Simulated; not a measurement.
# Fe2Y2S2O2, r2SCAN: a self-consistent calculation at fixed positions

Program: an electronic-structure code (development build), plane waves with its own PAW datasets. The cell is a known structure type with other elements put in, then strained and with its atoms displaced. It was generated, and needn't be a real material.

## Input

Lengths are in Å, energies in eV and positions fractional. Keys for the starting density, mixing and convergence are left out.

```yaml
crystal:
  lattice:
    - [1.873332, 3.319359, 0.031914]
    - [-1.880543, 3.323522, 0.068437]
    - [-0.110477, 0.175254, 11.138135]
  atoms:
    - { symbol: Fe, position: [0.945929, 0.010429, 0.439498] }
    - { symbol: Fe, position: [0.003257, 0.040858, 0.944519] }
    - { symbol: "Y", position: [0.383463, 0.32676, 0.710061] }
    - { symbol: "Y", position: [0.712907, 0.62728, 0.195944] }
    - { symbol: S, position: [0.633493, 0.664476, 0.508557] }
    - { symbol: S, position: [0.392065, 0.316059, 0.026194] }
    - { symbol: O, position: [0.053634, 0.011332, 0.284354] }
    - { symbol: O, position: [0.952031, 0.948031, 0.795743] }
kpoints:
  mp_grid: { grid: [6, 6, 2], shift: [0.0, 0.5, 0.0] }
magnetization:
  spin_polarized: false
scf:
  occupations: { method: fermi_dirac }
  lower_state_search: "off"
hamiltonian:
  pseudopotentials: { kind: paw }
  xc: r2scan
basis:
  ecutwfc: 500
```

## Result

- Free energy: -19646.0523 eV per cell, -2455.7565 eV per atom (its zero depends on the PAW datasets)
- Energy extrapolated to zero smearing: -19645.9208 eV per cell
- Valence electrons: 78
- k-points at the start of the run: 36
- Spin: not polarised

Electrons near each atom are the smooth valence density's integral over a sphere (radii in Å: Fe 1.40, Y 1.40, S 1.32, O 0.95). The spheres may overlap, only waves up to 11 Å⁻¹ are summed, and the values aren't ionic charges.

| Atom | Electrons |
|---|---|
| Fe 1 | 16.22 |
| Fe 2 | 16.27 |
| Y 3 | 8.88 |
| Y 4 | 8.81 |
| S 5 | 5.46 |
| S 6 | 5.53 |
| O 7 | 5.77 |
| O 8 | 5.81 |

Long-wave Fourier components of the smooth valence density, as its integral over the cell times exp(-iG·r), in electrons:

| h k l | d, Å | Re | Im |
|---|---|---|---|
| 0 0 1 | 11.133 | 1.39 | -0.93 |
| 0 0 2 | 5.566 | 7.08 | 13.0 |
| 0 0 3 | 3.711 | -1.21 | -2.25 |
| 1 1 0 | 3.320 | 25.3 | 1.67 |
| 0 1 0 | 3.270 | 23.4 | -3.80 |
| 1 0 0 | 3.265 | 22.4 | 5.72 |
| 1 1 1 | 3.209 | -11.6 | -1.53 |
| 0 1 1 | 3.165 | 6.56 | -3.65 |
| 1 1 -1 | 3.155 | 10.9 | -2.90 |
| 1 0 -1 | 3.135 | -5.40 | -1.63 |
| 1 0 1 | 3.131 | 8.16 | -6.88 |
| 0 1 -1 | 3.110 | -6.98 | -4.46 |
| 1 1 2 | 2.891 | 10.7 | 18.6 |
| 0 1 2 | 2.860 | 12.7 | 19.7 |

This state isn't known to be the ground state.
